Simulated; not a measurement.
# I2S2Pr2, LDA: a self-consistent calculation at fixed positions

Program: an electronic-structure code (development build), plane waves with its own PAW datasets. The cell is a known structure type with other elements put in, then strained and with its atoms displaced. It was generated, and needn't be a real material.

## Input

Lengths are in Å, energies in eV and positions fractional. Keys for the starting density, mixing and convergence are left out.

```yaml
crystal:
  lattice:
    - [4.52877, -0.01387, -0.001641]
    - [-2.276397, 3.891903, -0.002122]
    - [0.00407, -2.59813, 10.887357]
  atoms:
    - { symbol: I, position: [0.123557, 0.226391, 0.345935] }
    - { symbol: I, position: [0.890302, 0.765549, 0.64721] }
    - { symbol: S, position: [0.306275, 0.663377, 0.898433] }
    - { symbol: S, position: [0.737196, 0.416913, 0.108016] }
    - { symbol: Pr, position: [0.379837, 0.818158, 0.169563] }
    - { symbol: Pr, position: [0.609084, 0.226341, 0.829562] }
kpoints:
  mp_grid: { grid: [5, 5, 2], shift: [0.5, 0.5, 0.0] }
magnetization:
  spin_polarized: false
scf:
  occupations: { method: fermi_dirac, width: 0.0627 }
  lower_state_search: "off"
hamiltonian:
  pseudopotentials: { kind: paw }
  xc: lda
basis:
  ecutwfc: 420
```

## Result

- Free energy: -29963.7144 eV per cell, -4993.9524 eV per atom (its zero depends on the PAW datasets)
- Energy extrapolated to zero smearing: -29963.4479 eV per cell
- Valence electrons: 72
- k-points at the start of the run: 26
- Spin: not polarised

Electrons near each atom are the smooth valence density's integral over a sphere (radii in Å: I 1.40, S 1.32, Pr 1.40). The spheres may overlap, only waves up to 11 Å⁻¹ are summed, and the values aren't ionic charges.

| Atom | Electrons |
|---|---|
| I 1 | 15.13 |
| I 2 | 15.11 |
| S 3 | 5.46 |
| S 4 | 5.47 |
| Pr 5 | 10.51 |
| Pr 6 | 10.47 |

Long-wave Fourier components of the smooth valence density, as its integral over the cell times exp(-iG·r), in electrons:

| h k l | d, Å | Re | Im |
|---|---|---|---|
| 0 0 1 | 10.885 | 1.52 | -0.56 |
| 0 0 2 | 5.443 | -16.9 | -0.56 |
| 1 -1 0 | 3.895 | 1.85 | -3.98 |
| 1 0 0 | 3.874 | 5.26 | -0.97 |
| 0 1 -1 | 3.858 | 6.49 | 1.81 |
| 1 -1 1 | 3.815 | -3.95 | -0.62 |
| 1 0 -1 | 3.796 | 0.15 | 0.61 |
| 0 1 0 | 3.778 | 2.02 | 0.83 |
| 0 0 3 | 3.628 | 5.38 | 1.50 |
| 1 -1 -1 | 3.536 | -33.5 | 0.05 |
| 1 0 1 | 3.519 | -32.3 | -0.46 |
| 0 1 -2 | 3.510 | -32.1 | 1.57 |
| 1 -1 2 | 3.363 | -13.7 | 2.18 |
| 1 0 -2 | 3.352 | -13.2 | 2.69 |

This state isn't known to be the ground state.
